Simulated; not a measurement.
# O16H16S, a composed functional: a self-consistent calculation at fixed positions

Program: an electronic-structure code (development build), plane waves with its own PAW datasets. The cell is a crystal's, with a point defect. It was generated, and needn't be a real material.

## Input

Lengths are in Å, energies in eV and positions fractional. Keys for the starting density, mixing and convergence are left out.

```yaml
crystal:
  lattice:
    - [8.264532, 0.041822, -0.209099]
    - [0.020911, 4.342124, 0.123701]
    - [3.926257, 0.264657, 8.386184]
  atoms:
    - { symbol: O, position: [0.420321, 0.152209, 0.21875] }
    - { symbol: O, position: [0.922473, 0.156979, 0.229663] }
    - { symbol: O, position: [0.428258, 0.568919, 0.478221] }
    - { symbol: O, position: [0.943407, 0.595886, 0.467604] }
    - { symbol: O, position: [0.106767, 0.822007, 0.723542] }
    - { symbol: O, position: [0.608717, 0.836664, 0.727439] }
    - { symbol: O, position: [0.347039, 0.421379, 0.974727] }
    - { symbol: O, position: [0.837622, 0.412691, 0.966886] }
    - { symbol: O, position: [0.026727, 0.326611, 0.531847] }
    - { symbol: O, position: [0.515949, 0.341484, 0.542245] }
    - { symbol: O, position: [0.282641, 0.91259, 0.276543] }
    - { symbol: O, position: [0.778643, 0.904725, 0.285341] }
    - { symbol: O, position: [0.197144, 0.671069, 0.025288] }
    - { symbol: O, position: [0.705261, 0.659179, 0.012709] }
    - { symbol: O, position: [0.205049, 0.073862, 0.775593] }
    - { symbol: O, position: [0.704901, 0.081157, 0.777712] }
    - { symbol: H, position: [0.409169, 0.276981, 0.125463] }
    - { symbol: H, position: [0.90371, 0.284345, 0.137786] }
    - { symbol: H, position: [0.409034, 0.46417, 0.386681] }
    - { symbol: H, position: [0.927686, 0.458262, 0.38031] }
    - { symbol: H, position: [0.20589, 0.717946, 0.632208] }
    - { symbol: H, position: [0.707582, 0.711262, 0.627783] }
    - { symbol: H, position: [0.44978, 0.53814, 0.876639] }
    - { symbol: H, position: [0.944829, 0.521838, 0.880373] }
    - { symbol: H, position: [0.406435, 0.21315, 0.630575] }
    - { symbol: H, position: [0.916841, 0.242596, 0.614717] }
    - { symbol: H, position: [0.178963, 0.05439, 0.364458] }
    - { symbol: H, position: [0.67365, 0.053738, 0.359998] }
    - { symbol: H, position: [0.21136, 0.778908, 0.120018] }
    - { symbol: H, position: [0.719289, 0.798269, 0.122829] }
    - { symbol: H, position: [0.203671, 0.958626, 0.860769] }
    - { symbol: H, position: [0.7003, 0.963647, 0.871742] }
    - { symbol: S, position: [0.375783, 0.044659, 0.469639] }
kpoints:
  mp_grid: { grid: [3, 4, 2], shift: [0.5, 0.5, 0.5] }
magnetization:
  spin_polarized: false
scf:
  occupations: { method: fermi_dirac }
  lower_state_search: "off"
hamiltonian:
  pseudopotentials: { kind: paw }
  xc: { exchange: rpbe, correlation: pbe }
basis:
  ecutwfc: 420
```

## Result

- Free energy: -10235.3333 eV per cell, -310.1616 eV per atom (its zero depends on the PAW datasets)
- Energy extrapolated to zero smearing: -10235.2496 eV per cell
- Valence electrons: 118
- k-points at the start of the run: 12
- Spin: not polarised

Electrons near each atom are the smooth valence density's integral over a sphere (radii in Å: O 0.95, H 0.66, S 1.32). The spheres may overlap, only waves up to 11 Å⁻¹ are summed, and the values aren't ionic charges.

| Atom | Electrons |
|---|---|
| O 1 | 5.82 |
| O 2 | 5.69 |
| O 3 | 5.82 |
| O 4 | 5.64 |
| O 5 | 5.66 |
| O 6 | 5.64 |
| O 7 | 5.63 |
| O 8 | 5.76 |
| O 9 | 5.72 |
| O 10 | 5.77 |
| O 11 | 5.71 |
| O 12 | 5.64 |
| O 13 | 5.63 |
| O 14 | 5.62 |
| O 15 | 5.78 |
| O 16 | 5.75 |
| H 17 | 0.92 |
| H 18 | 0.86 |
| H 19 | 0.88 |
| H 20 | 0.81 |
| H 21 | 0.91 |
| H 22 | 0.73 |
| H 23 | 0.82 |
| H 24 | 0.92 |
| H 25 | 0.85 |
| H 26 | 1.02 |
| H 27 | 0.73 |
| H 28 | 0.78 |
| H 29 | 0.84 |
| H 30 | 0.58 |
| H 31 | 1.24 |
| H 32 | 1.05 |
| S 33 | 5.41 |

Long-wave Fourier components of the smooth valence density, as its integral over the cell times exp(-iG·r), in electrons:

| h k l | d, Å | Re | Im |
|---|---|---|---|
| 0 0 1 | 8.472 | -5.27 | 0.59 |
| 1 0 0 | 7.573 | -3.52 | -4.35 |
| 1 0 1 | 7.280 | 1.48 | 4.41 |
| 1 0 -1 | 4.774 | 3.20 | 4.02 |
| 1 0 2 | 4.557 | -4.12 | -2.86 |
| 0 1 0 | 4.337 | 4.11 | -0.18 |
| 0 0 2 | 4.236 | 3.07 | 2.41 |
| 2 0 1 | 4.128 | -0.24 | -5.12 |
| 0 1 1 | 3.954 | -6.76 | 2.78 |
| 1 -1 0 | 3.787 | -1.60 | -3.71 |
| 2 0 0 | 3.786 | -6.71 | 9.32 |
| 1 1 1 | 3.785 | 3.14 | 1.79 |
| 0 1 -1 | 3.773 | -0.17 | 6.19 |
| 1 1 0 | 3.740 | -2.90 | -0.52 |

This state isn't known to be the ground state.
